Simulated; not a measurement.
# K2Rh4P4, a composed functional: a self-consistent calculation at fixed positions

Program: an electronic-structure code (development build), plane waves with its own PAW datasets. The cell is strained, with displaced atoms. It was generated, and needn't be a real material.

## Input

Lengths are in Å, energies in eV and positions fractional. Keys for the starting density, mixing and convergence are left out.

```yaml
crystal:
  lattice:
    - [0.041112, 7.710779, -0.109637]
    - [3.879312, 0.020556, 0.14323]
    - [1.710492, 2.029614, -6.287469]
  atoms:
    - { symbol: K, position: [0.999244, 0.009097, 0.993596] }
    - { symbol: K, position: [0.517521, 0.985386, 0.011211] }
    - { symbol: Rh, position: [0.384525, 0.217578, 0.495073] }
    - { symbol: Rh, position: [0.872836, 0.227099, 0.495999] }
    - { symbol: Rh, position: [0.118024, 0.784272, 0.491323] }
    - { symbol: Rh, position: [0.61273, 0.707162, 0.528034] }
    - { symbol: P, position: [0.191106, 0.34385, 0.285052] }
    - { symbol: P, position: [0.680279, 0.359121, 0.25448] }
    - { symbol: P, position: [0.304844, 0.654535, 0.74244] }
    - { symbol: P, position: [0.816146, 0.624593, 0.743209] }
kpoints:
  mp_grid: { grid: [3, 5, 3], shift: [0.5, 0.5, 0.0] }
magnetization:
  spin_polarized: false
scf:
  occupations: { method: cold, width: 0.0865 }
  lower_state_search: "off"
hamiltonian:
  pseudopotentials: { kind: paw }
  xc: { exchange: r2scan, correlation: pbe }
basis:
  ecutwfc: 500
```

## Result

- Free energy: -31786.4091 eV per cell, -3178.6409 eV per atom (its zero depends on the PAW datasets)
- Energy extrapolated to zero smearing: -31786.4085 eV per cell
- Valence electrons: 106
- k-points at the start of the run: 23
- Spin: not polarised

Electrons near each atom are the smooth valence density's integral over a sphere (radii in Å: K 1.40, Rh 1.40, P 1.39). The spheres may overlap, only waves up to 11 Å⁻¹ are summed, and the values aren't ionic charges.

| Atom | Electrons |
|---|---|
| K 1 | 7.91 |
| K 2 | 7.92 |
| Rh 3 | 16.50 |
| Rh 4 | 16.40 |
| Rh 5 | 16.53 |
| Rh 6 | 16.40 |
| P 7 | 4.89 |
| P 8 | 4.61 |
| P 9 | 4.64 |
| P 10 | 4.66 |

Long-wave Fourier components of the smooth valence density, as its integral over the cell times exp(-iG·r), in electrons:

| h k l | d, Å | Re | Im |
|---|---|---|---|
| 1 0 0 | 7.313 | -1.08 | 1.13 |
| 0 0 1 | 6.316 | -46.6 | 0.84 |
| 1 0 1 | 5.771 | -1.43 | 0.08 |
| 1 0 -1 | 4.170 | 2.60 | 2.11 |
| 0 1 0 | 3.781 | 9.26 | -0.36 |
| 2 0 1 | 3.717 | 3.17 | -1.42 |
| 2 0 0 | 3.656 | 8.70 | -1.32 |
| 0 1 1 | 3.626 | -1.28 | -0.20 |
| 1 -1 0 | 3.448 | 2.47 | -3.52 |
| 1 1 1 | 3.419 | -1.90 | 2.66 |
| 1 0 2 | 3.306 | 4.11 | 5.75 |
| 1 1 0 | 3.276 | 4.67 | -4.15 |
| 0 0 2 | 3.158 | 46.4 | -1.09 |
| 1 -1 -1 | 3.101 | -0.76 | 3.55 |

This state isn't known to be the ground state.
